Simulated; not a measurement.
# C4P4, r2SCAN: a self-consistent calculation at fixed positions

Program: an electronic-structure code (development build), plane waves with its own PAW datasets. The cell is disordered. It was generated, and needn't be a real material.

## Input

Lengths are in Å, energies in eV and positions fractional. Keys for the starting density, mixing and convergence are left out.

```yaml
crystal:
  lattice:
    - [4.526132, -1.320422, 0.014328]
    - [0.654849, 4.14315, -0.596124]
    - [0.887167, 1.205033, 4.424246]
  atoms:
    - { symbol: C, position: [0.846301, 0.551423, 0.804039] }
    - { symbol: C, position: [0.200759, 0.513415, 0.476567] }
    - { symbol: C, position: [0.015142, 0.233626, 0.192754] }
    - { symbol: C, position: [0.115254, 0.955859, 0.551888] }
    - { symbol: P, position: [0.303289, 0.656265, 0.9054] }
    - { symbol: P, position: [0.672388, 0.103354, 0.633445] }
    - { symbol: P, position: [0.490895, 0.102891, 0.154207] }
    - { symbol: P, position: [0.731815, 0.613142, 0.276144] }
kpoints:
  mp_grid: { grid: [4, 4, 4], shift: [0.5, 0.5, 0.0] }
magnetization:
  spin_polarized: false
scf:
  occupations: { method: fermi_dirac }
  lower_state_search: "off"
hamiltonian:
  pseudopotentials: { kind: paw }
  xc: r2scan
basis:
  ecutwfc: 500
```

## Result

- Free energy: -4022.6950 eV per cell, -502.8369 eV per atom (its zero depends on the PAW datasets)
- Energy extrapolated to zero smearing: -4022.6401 eV per cell
- Valence electrons: 36
- k-points at the start of the run: 32
- Spin: not polarised

Electrons near each atom are the smooth valence density's integral over a sphere (radii in Å: C 1.06, P 1.39). The spheres may overlap, only waves up to 11 Å⁻¹ are summed, and the values aren't ionic charges.

| Atom | Electrons |
|---|---|
| C 1 | 3.38 |
| C 2 | 3.32 |
| C 3 | 3.39 |
| C 4 | 3.39 |
| P 5 | 4.55 |
| P 6 | 4.56 |
| P 7 | 4.62 |
| P 8 | 4.51 |

Long-wave Fourier components of the smooth valence density, as its integral over the cell times exp(-iG·r), in electrons:

| h k l | d, Å | Re | Im |
|---|---|---|---|
| 1 0 0 | 4.635 | 2.04 | -0.01 |
| 0 0 1 | 4.577 | -2.08 | -1.01 |
| 0 1 0 | 4.145 | -1.75 | -0.17 |
| 1 0 1 | 3.500 | -2.50 | 1.57 |
| 0 1 1 | 3.361 | -4.30 | -0.68 |
| 1 -1 0 | 3.340 | -2.96 | 0.03 |
| 1 0 -1 | 3.058 | -1.53 | 1.11 |
| 1 1 0 | 2.889 | -0.60 | -0.85 |
| 0 1 -1 | 2.848 | 1.52 | 0.30 |
| 1 -1 -1 | 2.746 | -2.68 | 1.84 |
| 1 1 1 | 2.696 | -3.00 | -0.67 |
| 1 -1 1 | 2.653 | 1.01 | -1.67 |
| 2 0 0 | 2.317 | -1.08 | -1.50 |
| 0 0 2 | 2.288 | -0.42 | -0.97 |

This state isn't known to be the ground state.
